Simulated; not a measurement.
# S4Cu2Cr2, r2SCAN +U: a self-consistent calculation at fixed positions

Program: an electronic-structure code (development build), plane waves with its own PAW datasets. The cell matches entry 1525528 of the Crystallography Open Database, at 0.962 times its volume per atom.

## Input

Lengths are in Å, energies in eV and positions fractional. Keys for the starting density, mixing and convergence are left out.

```yaml
crystal:
  lattice:
    - [1.71886182, 0.99238847, 6.14946757]
    - [-1.71886182, 0.99238847, 6.14946757]
    - [0.0, -3.96953415, 12.29893514]
  atoms:
    - { symbol: S, position: [0.735, 0.735, 0.3675] }
    - { symbol: S, position: [0.735, 0.735, 0.8675] }
    - { symbol: S, position: [0.2579, 0.2579, 0.12895] }
    - { symbol: S, position: [0.2579, 0.2579, 0.62895] }
    - { symbol: Cu, position: [0.8517, 0.8517, 0.42585] }
    - { symbol: Cu, position: [0.8517, 0.8517, 0.92585] }
    - { symbol: Cr, position: [0.0, 0.0, 0.0] }
    - { symbol: Cr, position: [0.0, 0.0, 0.5] }
kpoints:
  mp_grid: { grid: [6, 6, 3], shift: [0.5, 0.5, 0.0] }
magnetization:
  spin_polarized: true
scf:
  occupations: { method: fermi_dirac }
hamiltonian:
  pseudopotentials: { kind: paw }
  xc: r2scan
  hubbard:
    projectors: all-electron-ortho-atomic
    sites:
      - { species: Cr, l: d, u_eff: 4.78 }
      - { species: Cu, l: d, u_eff: 2.34 }
basis:
  ecutwfc: 500
```

## Result

- Free energy: -23651.3371 eV per cell, -2956.4171 eV per atom (its zero depends on the PAW datasets)
- Energy extrapolated to zero smearing: -23651.3337 eV per cell
- Valence electrons: 90
- k-points at the start of the run: 33
- Spin: collinear
- Total spin moment of the cell: about 6.0 μB

Electrons near each atom are the smooth valence density's integral over a sphere (radii in Å: S 1.32, Cu 1.40, Cr 1.40). The spheres may overlap, only waves up to 11 Å⁻¹ are summed, and the values aren't ionic charges. The spin moments are the program's own, from other spheres that don't overlap.

| Atom | Electrons | Spin moment, μB |
|---|---|---|
| S 1 | 5.63 | -0.18 |
| S 2 | 5.63 | -0.18 |
| S 3 | 5.64 | -0.13 |
| S 4 | 5.64 | -0.13 |
| Cu 5 | 18.73 | -0.06 |
| Cu 6 | 18.73 | -0.06 |
| Cr 7 | 13.49 | 3.04 |
| Cr 8 | 13.49 | 3.04 |

Long-wave Fourier components of the smooth valence density, as its integral over the cell times exp(-iG·r), in electrons:

| h k l | d, Å | Re | Im |
|---|---|---|---|
| 1 1 2 | 6.149 | -4.14 | 12.2 |
| 2 2 4 | 3.075 | 31.8 | -20.2 |
| 0 1 0 | 2.939 | 35.0 | 23.2 |
| 1 0 0 | 2.939 | 35.0 | 23.2 |
| 0 0 2 | 2.939 | 35.0 | 23.2 |
| 1 1 0 | 2.833 | 0.31 | 26.8 |
| 0 1 2 | 2.833 | 0.31 | 26.8 |
| 1 0 2 | 2.833 | 0.31 | 26.8 |
| 1 2 2 | 2.501 | 1.03 | -14.1 |
| 2 1 2 | 2.501 | 1.03 | -14.1 |
| 1 1 4 | 2.501 | 1.03 | -14.1 |
| 2 2 2 | 2.317 | 11.8 | -25.6 |
| 1 2 4 | 2.317 | 11.8 | -25.6 |
| 2 1 4 | 2.317 | 11.8 | -25.6 |

This state isn't known to be the ground state.
